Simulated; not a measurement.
# Ti8Cl8O8Cd, PBE: a self-consistent calculation at fixed positions

Program: an electronic-structure code (development build), plane waves with its own PAW datasets. The cell is a crystal's, with a point defect. It was generated, and needn't be a real material.

## Input

Lengths are in Å, energies in eV and positions fractional. Keys for the starting density, mixing and convergence are left out.

```yaml
crystal:
  lattice:
    - [7.533053, 0.004899, -0.018309]
    - [0.004369, 6.817114, -0.04073]
    - [-0.019396, -0.048382, 7.985303]
  atoms:
    - { symbol: Ti, position: [0.004068, 0.243474, 0.113491], spin: 1.0 }
    - { symbol: Ti, position: [0.003113, 0.745616, 0.125062], spin: 1.0 }
    - { symbol: Ti, position: [0.493214, 0.748306, 0.127029], spin: 1.0 }
    - { symbol: Ti, position: [0.505608, 0.244402, 0.116968], spin: 1.0 }
    - { symbol: Ti, position: [0.257036, 0.501152, 0.883106], spin: 1.0 }
    - { symbol: Ti, position: [0.255185, 0.997118, 0.884971], spin: 1.0 }
    - { symbol: Ti, position: [0.753923, 0.002507, 0.87959], spin: 1.0 }
    - { symbol: Ti, position: [0.749666, 0.509025, 0.8802], spin: 1.0 }
    - { symbol: Cl, position: [0.009527, 0.999419, 0.320817] }
    - { symbol: Cl, position: [0.999008, 0.487828, 0.323036] }
    - { symbol: Cl, position: [0.495824, 0.500379, 0.318688] }
    - { symbol: Cl, position: [0.505594, 0.004417, 0.326158] }
    - { symbol: Cl, position: [0.257851, 0.247999, 0.674667] }
    - { symbol: Cl, position: [0.240976, 0.745525, 0.675779] }
    - { symbol: Cl, position: [0.748082, 0.738055, 0.677935] }
    - { symbol: Cl, position: [0.747129, 0.243435, 0.677531] }
    - { symbol: O, position: [0.998803, 0.007776, 0.938684] }
    - { symbol: O, position: [0.008426, 0.507956, 0.93805] }
    - { symbol: O, position: [0.502945, 0.500435, 0.932022] }
    - { symbol: O, position: [0.502295, 0.994364, 0.927544] }
    - { symbol: O, position: [0.251636, 0.253424, 0.069848] }
    - { symbol: O, position: [0.245194, 0.74118, 0.056909] }
    - { symbol: O, position: [0.755586, 0.754986, 0.062204] }
    - { symbol: O, position: [0.751033, 0.248736, 0.061112] }
    - { symbol: Cd, position: [0.750665, 0.870938, 0.344167] }
kpoints:
  mp_grid: { grid: [3, 3, 3], shift: [0.5, 0.0, 0.0] }
magnetization:
  spin_polarized: true
scf:
  occupations: { method: fermi_dirac, width: 0.1495 }
hamiltonian:
  pseudopotentials: { kind: paw }
  xc: pbe
basis:
  ecutwfc: 420
```

## Result

- Free energy: -41456.2820 eV per cell, -1658.2513 eV per atom (its zero depends on the PAW datasets)
- Energy extrapolated to zero smearing: -41455.7516 eV per cell
- Valence electrons: 220
- k-points at the start of the run: 14
- Spin: collinear

Electrons near each atom are the smooth valence density's integral over a sphere (radii in Å: Ti 1.40, Cl 1.28, O 0.95, Cd 1.40). The spheres may overlap, only waves up to 11 Å⁻¹ are summed, and the values aren't ionic charges. The spin moments are the program's own, from other spheres that don't overlap.

| Atom | Electrons | Spin moment, μB |
|---|---|---|
| Ti 1 | 11.56 | 0.56 |
| Ti 2 | 11.62 | -0.57 |
| Ti 3 | 11.43 | -0.70 |
| Ti 4 | 11.49 | 0.61 |
| Ti 5 | 11.53 | 0.50 |
| Ti 6 | 11.40 | -0.56 |
| Ti 7 | 11.52 | -0.55 |
| Ti 8 | 11.43 | 0.59 |
| Cl 9 | 6.54 | -0.01 |
| Cl 10 | 6.31 | 0.00 |
| Cl 11 | 6.34 | 0.00 |
| Cl 12 | 6.62 | -0.01 |
| Cl 13 | 6.29 | 0.00 |
| Cl 14 | 6.30 | 0.00 |
| Cl 15 | 6.35 | 0.01 |
| Cl 16 | 6.31 | 0.00 |
| O 17 | 5.77 | 0.02 |
| O 18 | 5.75 | -0.02 |
| O 19 | 5.77 | -0.02 |
| O 20 | 5.76 | 0.03 |
| O 21 | 5.76 | -0.02 |
| O 22 | 5.79 | 0.02 |
| O 23 | 5.76 | 0.01 |
| O 24 | 5.77 | -0.02 |
| Cd 25 | 19.38 | 0.00 |

Long-wave Fourier components of the smooth valence density, as its integral over the cell times exp(-iG·r), in electrons:

| h k l | d, Å | Re | Im |
|---|---|---|---|
| 0 0 1 | 7.985 | 73.7 | -15.5 |
| 1 0 0 | 7.533 | -0.30 | 17.5 |
| 0 1 0 | 6.817 | 12.2 | 13.5 |
| 1 0 -1 | 5.493 | -12.9 | -9.10 |
| 1 0 1 | 5.466 | 13.7 | -11.0 |
| 0 1 -1 | 5.215 | -16.3 | 3.20 |
| 0 1 1 | 5.154 | 3.58 | -16.4 |
| 1 1 0 | 5.058 | -11.4 | 13.1 |
| 1 -1 0 | 5.051 | 12.0 | 11.9 |
| 1 1 -1 | 4.296 | -1.34 | -15.0 |
| 1 -1 1 | 4.280 | 3.12 | -14.9 |
| 1 -1 -1 | 4.258 | -16.2 | 4.37 |
| 1 1 1 | 4.249 | 16.4 | 4.17 |
| 0 0 2 | 3.992 | 4.07 | 14.6 |

This state isn't known to be the ground state.
